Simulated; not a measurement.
# Bi4Se8, a composed functional: a self-consistent calculation at fixed positions

Program: an electronic-structure code (development build), plane waves with its own PAW datasets. The cell is a known structure type with other elements put in, then strained and with its atoms displaced. It was generated, and needn't be a real material.

## Input

Lengths are in Å, energies in eV and positions fractional. Keys for the starting density, mixing and convergence are left out.

```yaml
crystal:
  lattice:
    - [8.720889, -0.119189, 0.001805]
    - [-0.10032, 7.463168, 0.112566]
    - [0.00092, 0.06815, 4.515058]
  atoms:
    - { symbol: Bi, position: [0.116539, 0.282432, 0.300403] }
    - { symbol: Bi, position: [0.884587, 0.761266, 0.765189] }
    - { symbol: Bi, position: [0.603441, 0.262672, 0.795701] }
    - { symbol: Bi, position: [0.400593, 0.731712, 0.258932] }
    - { symbol: Se, position: [0.084352, 0.872138, 0.256641] }
    - { symbol: Se, position: [0.906707, 0.151848, 0.726904] }
    - { symbol: Se, position: [0.583683, 0.661241, 0.744534] }
    - { symbol: Se, position: [0.433793, 0.335088, 0.295522] }
    - { symbol: Se, position: [0.806423, 0.426711, 0.282101] }
    - { symbol: Se, position: [0.208288, 0.541391, 0.694308] }
    - { symbol: Se, position: [0.329601, 0.055428, 0.727081] }
    - { symbol: Se, position: [0.666955, 0.96019, 0.259796] }
kpoints:
  mp_grid: { grid: [2, 3, 4], shift: [0.0, 0.0, 0.5] }
magnetization:
  spin_polarized: false
scf:
  occupations: { method: fermi_dirac, width: 0.0119 }
  lower_state_search: "off"
hamiltonian:
  pseudopotentials: { kind: paw }
  xc: { exchange: r2scan, correlation: pbe }
basis:
  ecutwfc: 500
```

## Result

- Free energy: -93456.8655 eV per cell, -7788.0721 eV per atom (its zero depends on the PAW datasets)
- Energy extrapolated to zero smearing: -93456.8616 eV per cell
- Valence electrons: 188
- k-points at the start of the run: 12
- Spin: not polarised

Electrons near each atom are the smooth valence density's integral over a sphere (radii in Å: Bi 1.40, Se 1.40). The spheres may overlap, only waves up to 11 Å⁻¹ are summed, and the values aren't ionic charges.

| Atom | Electrons |
|---|---|
| Bi 1 | 12.62 |
| Bi 2 | 12.55 |
| Bi 3 | 12.66 |
| Bi 4 | 12.61 |
| Se 5 | 14.91 |
| Se 6 | 14.95 |
| Se 7 | 15.07 |
| Se 8 | 15.10 |
| Se 9 | 14.93 |
| Se 10 | 15.00 |
| Se 11 | 14.89 |
| Se 12 | 14.94 |

Long-wave Fourier components of the smooth valence density, as its integral over the cell times exp(-iG·r), in electrons:

| h k l | d, Å | Re | Im |
|---|---|---|---|
| 1 0 0 | 8.719 | -8.47 | 1.82 |
| 0 1 0 | 7.459 | -0.08 | -5.59 |
| 1 -1 0 | 5.745 | 6.71 | 3.35 |
| 1 1 0 | 5.593 | 8.97 | 2.01 |
| 0 0 1 | 4.513 | -16.5 | -0.20 |
| 2 0 0 | 4.359 | 0.36 | 0.38 |
| 1 0 1 | 4.010 | -6.44 | 7.56 |
| 1 0 -1 | 4.007 | 1.45 | 8.44 |
| 0 1 1 | 3.914 | 2.41 | 4.80 |
| 0 1 -1 | 3.811 | 7.79 | 4.68 |
| 2 -1 0 | 3.809 | -2.91 | -0.69 |
| 0 2 0 | 3.729 | -14.1 | 6.57 |
| 2 1 0 | 3.720 | 13.7 | 1.84 |
| 1 -1 -1 | 3.589 | 0.05 | -11.1 |

This state isn't known to be the ground state.
